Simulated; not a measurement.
# SnTiCo, r2SCAN: a self-consistent calculation at fixed positions

Program: an electronic-structure code (development build), plane waves with its own PAW datasets. The cell is strained, with displaced atoms. It was generated, and needn't be a real material.

## Input

Lengths are in Å, energies in eV and positions fractional. Keys for the starting density, mixing and convergence are left out.

```yaml
crystal:
  lattice:
    - [0.039648, 2.944756, 2.889668]
    - [2.889898, 0.037061, 2.892255]
    - [2.903861, 2.961306, 0.023098]
  atoms:
    - { symbol: Sn, position: [0.51196, 0.476313, 0.492767] }
    - { symbol: Ti, position: [0.253163, 0.263028, 0.25139] }
    - { symbol: Co, position: [0.002748, 0.999013, 0.007049] }
kpoints:
  mp_grid: { grid: [5, 5, 5], shift: [0.5, 0.5, 0.0] }
magnetization:
  spin_polarized: false
scf:
  occupations: { method: cold, width: 0.0996 }
  lower_state_search: "off"
hamiltonian:
  pseudopotentials: { kind: paw }
  xc: r2scan
basis:
  ecutwfc: 500
```

## Result

- Free energy: -13672.7618 eV per cell, -4557.5873 eV per atom (its zero depends on the PAW datasets)
- Energy extrapolated to zero smearing: -13672.7605 eV per cell
- Valence electrons: 43
- k-points at the start of the run: 63
- Spin: not polarised

Electrons near each atom are the smooth valence density's integral over a sphere (radii in Å: Sn 1.40, Ti 1.40, Co 1.39). The spheres may overlap, only waves up to 11 Å⁻¹ are summed, and the values aren't ionic charges.

| Atom | Electrons |
|---|---|
| Sn 1 | 12.71 |
| Ti 2 | 11.49 |
| Co 3 | 16.80 |

Long-wave Fourier components of the smooth valence density, as its integral over the cell times exp(-iG·r), in electrons:

| h k l | d, Å | Re | Im |
|---|---|---|---|
| 1 1 1 | 3.383 | 5.31 | 6.11 |
| 0 0 1 | 3.347 | 4.31 | -8.91 |
| 0 1 0 | 3.326 | 3.83 | -9.08 |
| 1 0 0 | 3.322 | 4.27 | -7.42 |
| 1 0 1 | 2.934 | 13.3 | -0.80 |
| 1 1 0 | 2.879 | 13.2 | 1.17 |
| 0 1 1 | 2.877 | 13.0 | 1.69 |
| 1 1 2 | 2.073 | 20.2 | -0.69 |
| 2 1 1 | 2.062 | 20.1 | -1.12 |
| 0 1 -1 | 2.048 | 20.1 | 0.69 |
| 1 2 1 | 2.044 | 19.8 | -0.01 |
| 1 -1 0 | 2.035 | 19.8 | -1.11 |
| 1 0 -1 | 2.026 | 19.8 | -0.43 |
| 2 1 2 | 1.777 | 3.59 | -5.38 |

This state isn't known to be the ground state.
